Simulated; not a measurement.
# BiKS2, PBE with spin-orbit coupling: a self-consistent calculation at fixed positions

Program: an electronic-structure code (development build), plane waves with its own PAW datasets. The cell matches entry 1559617 of the Crystallography Open Database, at 1.036 times its volume per atom.

## Input

Lengths are in Å, energies in eV and positions fractional. Keys for the starting density, mixing and convergence are left out.

```yaml
crystal:
  lattice:
    - [2.08924118, 1.20622204, 7.45207556]
    - [-2.08924118, 1.20622204, 7.45207556]
    - [0.0, -2.41244408, 7.45207556]
  atoms:
    - { symbol: Bi, position: [0.0, 0.0, 0.0] }
    - { symbol: K, position: [0.5, 0.5, 0.5] }
    - { symbol: S, position: [0.73773, 0.73773, 0.73773] }
    - { symbol: S, position: [0.26227, 0.26227, 0.26227] }
kpoints:
  mp_grid: { grid: [5, 5, 5], shift: [0.5, 0.5, 0.5] }
magnetization:
  noncollinear: true
  spin_orbit: true
scf:
  occupations: { method: fermi_dirac, width: 0.0981 }
hamiltonian:
  pseudopotentials: { kind: paw_fr }
  xc: pbe
basis:
  ecutwfc: 420
```

## Result

- Free energy: -15783.2675 eV per cell, -3945.8169 eV per atom (its zero depends on the PAW datasets)
- Energy extrapolated to zero smearing: -15783.2667 eV per cell
- Valence electrons: 36
- k-points at the start of the run: 19
- Spin: spinor wavefunctions, with every site's spin moment under 0.01 μB

Electrons near each atom are the smooth valence density's integral over a sphere (radii in Å: Bi 1.40, K 1.40, S 1.32). The spheres may overlap, only waves up to 11 Å⁻¹ are summed, and the values aren't ionic charges.

| Atom | Electrons |
|---|---|
| Bi 1 | 12.62 |
| K 2 | 7.84 |
| S 3 | 5.23 |
| S 4 | 5.23 |

Long-wave Fourier components of the smooth valence density, as the integral over the cell of the density times exp(-iG·r), in electrons:

| h k l | d, Å | Re | Im |
|---|---|---|---|
| 1 1 1 | 7.452 | 7.71 | 0.00 |
| 2 2 2 | 3.726 | 8.98 | 0.00 |
| 0 0 1 | 3.572 | 2.87 | 0.00 |
| 0 1 0 | 3.572 | 2.87 | 0.00 |
| 1 0 0 | 3.572 | 2.87 | 0.00 |
| 1 1 0 | 3.443 | 8.11 | 0.00 |
| 0 1 1 | 3.443 | 8.11 | 0.00 |
| 1 0 1 | 3.443 | 8.11 | 0.00 |
| 1 1 2 | 3.038 | 18.3 | 0.00 |
| 1 2 1 | 3.038 | 18.3 | 0.00 |
| 2 1 1 | 3.038 | 18.3 | 0.00 |
| 1 2 2 | 2.813 | 0.84 | 0.00 |
| 2 2 1 | 2.813 | 0.84 | 0.00 |
| 2 1 2 | 2.813 | 0.84 | 0.00 |

This state isn't known to be the ground state.
